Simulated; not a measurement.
# Cd2Ir4, PBE: a self-consistent calculation at fixed positions

Program: an electronic-structure code (development build), plane waves with its own PAW datasets. The cell is a known structure type with other elements put in, then strained and with its atoms displaced. It was generated, and needn't be a real material.

## Input

Lengths are in Å, energies in eV and positions fractional. Keys for the starting density, mixing and convergence are left out.

```yaml
crystal:
  lattice:
    - [-0.015257, 4.909669, -0.026508]
    - [4.214691, -2.468231, -0.031276]
    - [0.05028, 0.02628, -4.731166]
  atoms:
    - { symbol: Cd, position: [0.201225, 0.979038, 0.732612] }
    - { symbol: Cd, position: [0.817779, 0.987391, 0.260387] }
    - { symbol: Ir, position: [0.857685, 0.334496, 0.708051] }
    - { symbol: Ir, position: [0.100317, 0.701432, 0.2457] }
    - { symbol: Ir, position: [0.466216, 0.349584, 0.243398] }
    - { symbol: Ir, position: [0.532343, 0.630378, 0.754738] }
kpoints:
  mp_grid: { grid: [4, 4, 4], shift: [0.0, 0.5, 0.5] }
magnetization:
  spin_polarized: false
scf:
  occupations: { method: fermi_dirac }
  lower_state_search: "off"
hamiltonian:
  pseudopotentials: { kind: paw }
  xc: pbe
basis:
  ecutwfc: 420
```

## Result

- Free energy: -64246.4111 eV per cell, -10707.7352 eV per atom (its zero depends on the PAW datasets)
- Energy extrapolated to zero smearing: -64246.2943 eV per cell
- Valence electrons: 108
- k-points at the start of the run: 32
- Spin: not polarised

Electrons near each atom are the smooth valence density's integral over a sphere (radii in Å: Cd 1.40, Ir 1.40). The spheres may overlap, only waves up to 11 Å⁻¹ are summed, and the values aren't ionic charges.

| Atom | Electrons |
|---|---|
| Cd 1 | 19.16 |
| Cd 2 | 19.20 |
| Ir 3 | 15.90 |
| Ir 4 | 16.04 |
| Ir 5 | 15.95 |
| Ir 6 | 15.92 |

Long-wave Fourier components of the smooth valence density, as its integral over the cell times exp(-iG·r), in electrons:

| h k l | d, Å | Re | Im |
|---|---|---|---|
| 0 0 1 | 4.730 | -5.12 | -0.53 |
| 1 -1 0 | 4.252 | 7.58 | -8.72 |
| 1 0 0 | 4.228 | 4.85 | 1.63 |
| 0 1 0 | 4.206 | 5.40 | 3.55 |
| 1 0 1 | 3.184 | 4.45 | -5.47 |
| 0 1 1 | 3.177 | 0.30 | -0.93 |
| 1 -1 -1 | 3.164 | -2.73 | 5.15 |
| 1 -1 1 | 3.160 | 7.46 | -5.11 |
| 1 0 -1 | 3.121 | -10.5 | 2.03 |
| 0 1 -1 | 3.111 | -3.43 | 5.29 |
| 2 -1 0 | 2.455 | -44.5 | -0.78 |
| 1 -2 0 | 2.442 | 6.86 | -1.75 |
| 1 1 0 | 2.428 | 21.0 | 1.07 |
| 0 0 2 | 2.365 | -50.4 | -5.27 |

This state isn't known to be the ground state.
